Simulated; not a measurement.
# La2PdO4, r2SCAN with spin-orbit coupling: a self-consistent calculation at fixed positions

Program: an electronic-structure code (development build), plane waves with its own PAW datasets. The cell is strained, with displaced atoms. It was generated, and needn't be a real material.

## Input

Lengths are in Å, energies in eV and positions fractional. Keys for the starting density, mixing and convergence are left out.

```yaml
crystal:
  lattice:
    - [0.043944, 4.071814, -0.065021]
    - [4.137908, 0.043944, -0.013043]
    - [2.111222, 2.159058, -6.247039]
  atoms:
    - { symbol: La, position: [0.348683, 0.354281, 0.294504] }
    - { symbol: La, position: [0.659933, 0.644317, 0.696842] }
    - { symbol: Pd, position: [0.996514, 0.001014, 0.997232], spin: 1, spin_axis: [0.01079, 0.99981, -0.01597] }
    - { symbol: O, position: [0.506054, 0.003794, 0.999495] }
    - { symbol: O, position: [0.995325, 0.501139, 0.001893] }
    - { symbol: O, position: [0.763661, 0.251233, 0.491801] }
    - { symbol: O, position: [0.247583, 0.743798, 0.492318] }
kpoints:
  mp_grid: { grid: [5, 5, 3], shift: [0.0, 0.5, 0.0] }
magnetization:
  noncollinear: true
  spin_orbit: true
scf:
  occupations: { method: gaussian, width: 0.0119 }
hamiltonian:
  pseudopotentials: { kind: paw_fr }
  xc: r2scan
basis:
  ecutwfc: 500
```

## Result

- Free energy: -21763.2356 eV per cell, -3109.0337 eV per atom (its zero depends on the PAW datasets)
- Energy extrapolated to zero smearing: -21763.2354 eV per cell
- Valence electrons: 64
- k-points at the start of the run: 75
- Spin: spinor wavefunctions
- Total spin moment of the cell: about (0.0, 0.1, 0.0) μB

Electrons near each atom are the smooth valence density's integral over a sphere (radii in Å: La 1.40, Pd 1.40, O 0.95). The spheres may overlap, only waves up to 11 Å⁻¹ are summed, and the values aren't ionic charges. The spin moments are the program's own, under a smooth weight round each atom that overlaps its neighbours', so an atom can show some of a neighbour's spin and they needn't add up to the total.

| Atom | Electrons | Spin moment (x, y, z), μB |
|---|---|---|
| La 1 | 8.25 | 0.00, 0.00, 0.00 |
| La 2 | 8.22 | 0.00, 0.00, 0.00 |
| Pd 3 | 17.47 | 0.00, 0.06, 0.00 |
| O 4 | 5.68 | 0.00, 0.06, 0.00 |
| O 5 | 5.67 | 0.00, 0.01, 0.00 |
| O 6 | 5.73 | 0.00, 0.00, 0.00 |
| O 7 | 5.73 | 0.00, 0.00, 0.00 |

Long-wave Fourier components of the smooth valence density, as the integral over the cell of the density times exp(-iG·r), in electrons:

| h k l | d, Å | Re | Im |
|---|---|---|---|
| 0 0 1 | 6.205 | 10.8 | -0.50 |
| 0 1 1 | 3.932 | 7.25 | -0.04 |
| 0 1 0 | 3.918 | 6.24 | -0.23 |
| 1 0 1 | 3.904 | 5.90 | 0.81 |
| 1 0 0 | 3.831 | 7.68 | 0.78 |
| 0 0 2 | 3.103 | 23.3 | 0.89 |
| 1 0 2 | 2.949 | 19.1 | 1.05 |
| 0 1 2 | 2.934 | 18.6 | 0.81 |
| 1 1 1 | 2.933 | 1.20 | 0.35 |
| 0 1 -1 | 2.917 | 18.7 | -0.59 |
| 1 -1 0 | 2.871 | 0.97 | 0.44 |
| 1 0 -1 | 2.856 | 17.7 | 0.05 |
| 1 1 2 | 2.680 | 8.76 | 1.38 |
| 1 -1 1 | 2.624 | 9.01 | 0.41 |

This state isn't known to be the ground state.
